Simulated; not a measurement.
# Cs2H6B6, a composed functional: a self-consistent calculation at fixed positions

Program: an electronic-structure code (development build), plane waves with its own PAW datasets. The cell is strained, with displaced atoms. It was generated, and needn't be a real material.

## Input

Lengths are in Å, energies in eV and positions fractional. Keys for the starting density, mixing and convergence are left out.

```yaml
crystal:
  lattice:
    - [0.068152, 4.772112, 4.813479]
    - [4.812123, 0.108374, 4.773256]
    - [4.790845, 4.710611, 0.129653]
  atoms:
    - { symbol: Cs, position: [0.257241, 0.26294, 0.246998] }
    - { symbol: Cs, position: [0.734546, 0.758556, 0.757219] }
    - { symbol: H, position: [0.754664, 0.254809, 0.235009] }
    - { symbol: H, position: [0.233507, 0.761722, 0.250225] }
    - { symbol: H, position: [0.26657, 0.755814, 0.740763] }
    - { symbol: H, position: [0.762703, 0.238728, 0.773402] }
    - { symbol: H, position: [0.255785, 0.248268, 0.720672] }
    - { symbol: H, position: [0.770556, 0.777977, 0.216382] }
    - { symbol: B, position: [0.863783, 0.14224, 0.122792] }
    - { symbol: B, position: [0.135614, 0.874005, 0.122379] }
    - { symbol: B, position: [0.134344, 0.848482, 0.876246] }
    - { symbol: B, position: [0.889025, 0.11308, 0.872414] }
    - { symbol: B, position: [0.118824, 0.141552, 0.869887] }
    - { symbol: B, position: [0.861264, 0.878562, 0.112543] }
kpoints:
  mp_grid: { grid: [4, 4, 4], shift: [0.0, 0.5, 0.0] }
magnetization:
  spin_polarized: false
scf:
  occupations: { method: gaussian, width: 0.0324 }
  lower_state_search: "off"
hamiltonian:
  pseudopotentials: { kind: paw }
  xc:
    exchange: { pbe: { weight: 1.0, kappa: 1.101, mu: 0.1883 } }
    correlation: pbesol
basis:
  ecutwfc: 420
```

## Result

- Free energy: -12341.0400 eV per cell, -881.5029 eV per atom (its zero depends on the PAW datasets)
- Energy extrapolated to zero smearing: -12341.0400 eV per cell
- Valence electrons: 42
- k-points at the start of the run: 32
- Spin: not polarised

Electrons near each atom are the smooth valence density's integral over a sphere (radii in Å: Cs 1.40, H 0.66, B 1.15). The spheres may overlap, only waves up to 11 Å⁻¹ are summed, and the values aren't ionic charges.

| Atom | Electrons |
|---|---|
| Cs 1 | 6.70 |
| Cs 2 | 6.70 |
| H 3 | 0.89 |
| H 4 | 0.90 |
| H 5 | 0.86 |
| H 6 | 0.90 |
| H 7 | 0.81 |
| H 8 | 1.06 |
| B 9 | 3.67 |
| B 10 | 3.63 |
| B 11 | 3.61 |
| B 12 | 4.08 |
| B 13 | 3.65 |
| B 14 | 3.97 |

Long-wave Fourier components of the smooth valence density, as its integral over the cell times exp(-iG·r), in electrons:

| h k l | d, Å | Re | Im |
|---|---|---|---|
| 1 1 1 | 5.577 | 11.0 | 0.20 |
| 1 0 0 | 5.472 | 9.41 | -0.05 |
| 0 1 0 | 5.407 | 9.93 | 0.02 |
| 0 0 1 | 5.376 | 11.0 | 0.26 |
| 0 1 1 | 4.767 | -0.80 | 1.10 |
| 1 1 0 | 4.726 | -0.50 | 0.60 |
| 1 0 1 | 4.685 | -0.30 | 0.75 |
| 2 1 1 | 3.388 | 8.77 | -0.04 |
| 1 2 1 | 3.388 | 8.21 | -0.79 |
| 1 1 2 | 3.357 | 8.83 | 0.36 |
| 1 -1 0 | 3.326 | 8.44 | 1.19 |
| 1 0 -1 | 3.325 | 8.82 | 0.75 |
| 0 1 -1 | 3.269 | 8.70 | -0.12 |
| 1 2 2 | 2.900 | 1.22 | 0.18 |

This state isn't known to be the ground state.
